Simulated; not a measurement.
# Te2Si2Na2, r2SCAN with spin-orbit coupling: a self-consistent calculation at fixed positions

Program: an electronic-structure code (development build), plane waves with its own PAW datasets. The cell is a known structure type with other elements put in, then strained and with its atoms displaced. It was generated, and needn't be a real material.

## Input

Lengths are in Å, energies in eV and positions fractional. Keys for the starting density, mixing and convergence are left out.

```yaml
crystal:
  lattice:
    - [4.350508, 0.010963, -0.039005]
    - [0.010963, 4.447137, 0.033625]
    - [-0.069605, 0.060004, 7.96488]
  atoms:
    - { symbol: Te, position: [0.75661, 0.260978, 0.985911] }
    - { symbol: Te, position: [0.223986, 0.7759, 0.029656] }
    - { symbol: Si, position: [0.237073, 0.259129, 0.232642] }
    - { symbol: Si, position: [0.753935, 0.710281, 0.800201] }
    - { symbol: Na, position: [0.228017, 0.214572, 0.631986] }
    - { symbol: Na, position: [0.715738, 0.774309, 0.368707] }
kpoints:
  mp_grid: { grid: [4, 4, 3], shift: [0.0, 0.0, 0.0] }
magnetization:
  noncollinear: true
  spin_orbit: true
scf:
  occupations: { method: gaussian, width: 0.0382 }
hamiltonian:
  pseudopotentials: { kind: paw_fr }
  xc: r2scan
basis:
  ecutwfc: 500
```

## Result

- Free energy: -18218.4123 eV per cell, -3036.4020 eV per atom (its zero depends on the PAW datasets)
- Energy extrapolated to zero smearing: -18218.4112 eV per cell
- Valence electrons: 58
- k-points at the start of the run: 26
- Spin: spinor wavefunctions, with every site's spin moment under 0.01 μB

Electrons near each atom are the smooth valence density's integral over a sphere (radii in Å: Te 1.40, Si 1.40, Na 1.40). The spheres may overlap, only waves up to 11 Å⁻¹ are summed, and the values aren't ionic charges.

| Atom | Electrons |
|---|---|
| Te 1 | 14.24 |
| Te 2 | 14.19 |
| Si 3 | 3.06 |
| Si 4 | 3.19 |
| Na 5 | 8.20 |
| Na 6 | 8.21 |

Long-wave Fourier components of the smooth valence density, as its integral over the cell times exp(-iG·r), in electrons:

| h k l | d, Å | Re | Im |
|---|---|---|---|
| 0 0 1 | 7.963 | 18.9 | -1.54 |
| 0 1 0 | 4.447 | 3.24 | -0.13 |
| 1 0 0 | 4.350 | 2.17 | 0.09 |
| 0 0 2 | 3.982 | 17.3 | -1.39 |
| 0 1 1 | 3.908 | 9.05 | -0.37 |
| 0 1 -1 | 3.858 | -10.9 | 0.38 |
| 1 0 -1 | 3.846 | -1.24 | -0.77 |
| 1 0 1 | 3.789 | 6.59 | 2.18 |
| 1 1 0 | 3.118 | 4.02 | -4.14 |
| 1 -1 0 | 3.102 | -3.59 | -1.67 |
| 0 1 2 | 2.989 | -7.87 | -1.59 |
| 1 0 -2 | 2.963 | 20.4 | 3.62 |
| 0 1 -2 | 2.944 | 9.43 | 0.85 |
| 1 -1 -1 | 2.913 | -27.7 | -5.48 |

This state isn't known to be the ground state.
